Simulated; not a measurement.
# Pt6Y2, PBE: a self-consistent calculation at fixed positions

Program: an electronic-structure code (development build), plane waves with its own PAW datasets. The cell is disordered. It was generated, and needn't be a real material.

## Input

Lengths are in Å, energies in eV and positions fractional. Keys for the starting density, mixing and convergence are left out.

```yaml
crystal:
  lattice:
    - [3.97374, -0.639343, 0.024634]
    - [1.524565, 5.308312, 1.098543]
    - [-0.200565, 1.014733, 6.477759]
  atoms:
    - { symbol: Pt, position: [0.183104, 0.681254, 0.744795] }
    - { symbol: Pt, position: [0.64261, 0.806369, 0.539241] }
    - { symbol: Pt, position: [0.827028, 0.439292, 0.989874] }
    - { symbol: Pt, position: [0.400768, 0.219058, 0.910509] }
    - { symbol: Pt, position: [0.816461, 0.629673, 0.270446] }
    - { symbol: Pt, position: [0.272762, 0.794859, 0.06609] }
    - { symbol: "Y", position: [0.89031, 0.212201, 0.646249] }
    - { symbol: "Y", position: [0.362638, 0.285073, 0.292888] }
kpoints:
  mp_grid: { grid: [5, 4, 3], shift: [0.5, 0.5, 0.5] }
magnetization:
  spin_polarized: false
scf:
  occupations: { method: fermi_dirac }
  lower_state_search: "off"
hamiltonian:
  pseudopotentials: { kind: paw }
  xc: pbe
basis:
  ecutwfc: 420
```

## Result

- Free energy: -82832.5401 eV per cell, -10354.0675 eV per atom (its zero depends on the PAW datasets)
- Energy extrapolated to zero smearing: -82832.4474 eV per cell
- Valence electrons: 130
- k-points at the start of the run: 30
- Spin: not polarised

Electrons near each atom are the smooth valence density's integral over a sphere (radii in Å: Pt 1.40, Y 1.40). The spheres may overlap, only waves up to 11 Å⁻¹ are summed, and the values aren't ionic charges.

| Atom | Electrons |
|---|---|
| Pt 1 | 17.67 |
| Pt 2 | 17.45 |
| Pt 3 | 17.64 |
| Pt 4 | 17.63 |
| Pt 5 | 17.66 |
| Pt 6 | 17.53 |
| Y 7 | 9.26 |
| Y 8 | 9.39 |

Long-wave Fourier components of the smooth valence density, as its integral over the cell times exp(-iG·r), in electrons:

| h k l | d, Å | Re | Im |
|---|---|---|---|
| 0 0 1 | 6.165 | 18.0 | 5.49 |
| 0 1 0 | 5.261 | -18.2 | 16.7 |
| 0 1 1 | 4.905 | -5.30 | -5.89 |
| 1 0 0 | 3.979 | -3.14 | 0.42 |
| 1 0 -1 | 3.496 | -10.1 | -19.5 |
| 0 1 -1 | 3.464 | -14.9 | -17.4 |
| 1 1 0 | 3.417 | -12.7 | -6.21 |
| 1 0 1 | 3.209 | 10.5 | -15.4 |
| 1 1 1 | 3.183 | 1.34 | 9.08 |
| 0 1 2 | 3.168 | 28.9 | -11.5 |
| 0 0 2 | 3.082 | 5.12 | -2.35 |
| 1 -1 -1 | 3.005 | -6.25 | -13.0 |
| 1 -1 0 | 2.975 | -13.3 | -16.5 |
| 1 1 -1 | 2.826 | 19.0 | -16.1 |

This state isn't known to be the ground state.
